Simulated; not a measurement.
# HgAl2Se4, HSE06: a self-consistent calculation at fixed positions

Program: an electronic-structure code (development build), plane waves with its own PAW datasets. The cell is a known structure type with other elements put in, then strained and with its atoms displaced. It was generated, and needn't be a real material.

## Input

Lengths are in Å, energies in eV and positions fractional. Keys for the starting density, mixing and convergence are left out.

```yaml
crystal:
  lattice:
    - [-0.022196, 5.618263, -0.02011]
    - [5.634314, -0.022196, 0.013707]
    - [2.792485, 2.81795, -5.54467]
  atoms:
    - { symbol: Hg, position: [0.02387, 0.038464, 0.010489] }
    - { symbol: Al, position: [0.755548, 0.342418, 0.440825] }
    - { symbol: Se, position: [0.309453, 0.38663, 0.716668] }
    - { symbol: Se, position: [0.629424, 0.023008, 0.291008] }
    - { symbol: Se, position: [0.893725, 0.874159, 0.716531] }
    - { symbol: Se, position: [0.076197, 0.634922, 0.286827] }
    - { symbol: Al, position: [0.468766, 0.438979, 0.079058] }
kpoints:
  mp_grid: { grid: [2, 2, 2], shift: [0, 0, 0] }
magnetization:
  spin_polarized: false
scf:
  occupations: { method: methfessel_paxton, width: 0.0212 }
hamiltonian:
  pseudopotentials: { kind: paw }
  xc: hse06
basis:
  ecutwfc: 420
```

## Result

The hybrid ran on the mesh above. Its free energy and density were then corrected to a 4×4×3 mesh, by adding the change that a PBE run showed between the two meshes.

- Free energy: -36773.2459 eV per cell, -5253.3208 eV per atom (its zero depends on the PAW datasets)
- Valence electrons: 90
- k-points at the start of the run: 8
- Spin: not polarised

Electrons near each atom are the smooth valence density's integral over a sphere (radii in Å: Hg 1.40, Al 1.40, Se 1.40). The spheres may overlap, only waves up to 11 Å⁻¹ are summed, and the values aren't ionic charges.

| Atom | Electrons |
|---|---|
| Hg 1 | 19.28 |
| Al 2 | 2.43 |
| Se 3 | 15.45 |
| Se 4 | 15.28 |
| Se 5 | 14.88 |
| Se 6 | 15.40 |
| Al 7 | 1.63 |

Long-wave Fourier components of the smooth valence density, as its integral over the cell times exp(-iG·r), in electrons:

| h k l | d, Å | Re | Im |
|---|---|---|---|
| 0 0 1 | 5.541 | 4.20 | -2.02 |
| 0 1 0 | 5.032 | 17.7 | 3.37 |
| 1 0 1 | 5.026 | 21.3 | -1.85 |
| 0 1 1 | 5.013 | 20.7 | -10.4 |
| 1 0 0 | 4.997 | 23.5 | -1.84 |
| 1 -1 0 | 3.994 | 16.9 | 8.28 |
| 1 1 1 | 3.963 | 14.4 | -9.56 |
| 1 -1 1 | 3.253 | 13.3 | 39.1 |
| 1 -1 -1 | 3.227 | 15.4 | -39.4 |
| 1 1 2 | 3.226 | 22.4 | -48.4 |
| 1 1 0 | 3.221 | 1.21 | 37.5 |
| 1 0 2 | 3.097 | 2.13 | -3.37 |
| 0 1 -1 | 3.096 | 5.96 | 0.06 |
| 0 1 2 | 3.083 | 6.52 | -9.07 |

This state isn't known to be the ground state.
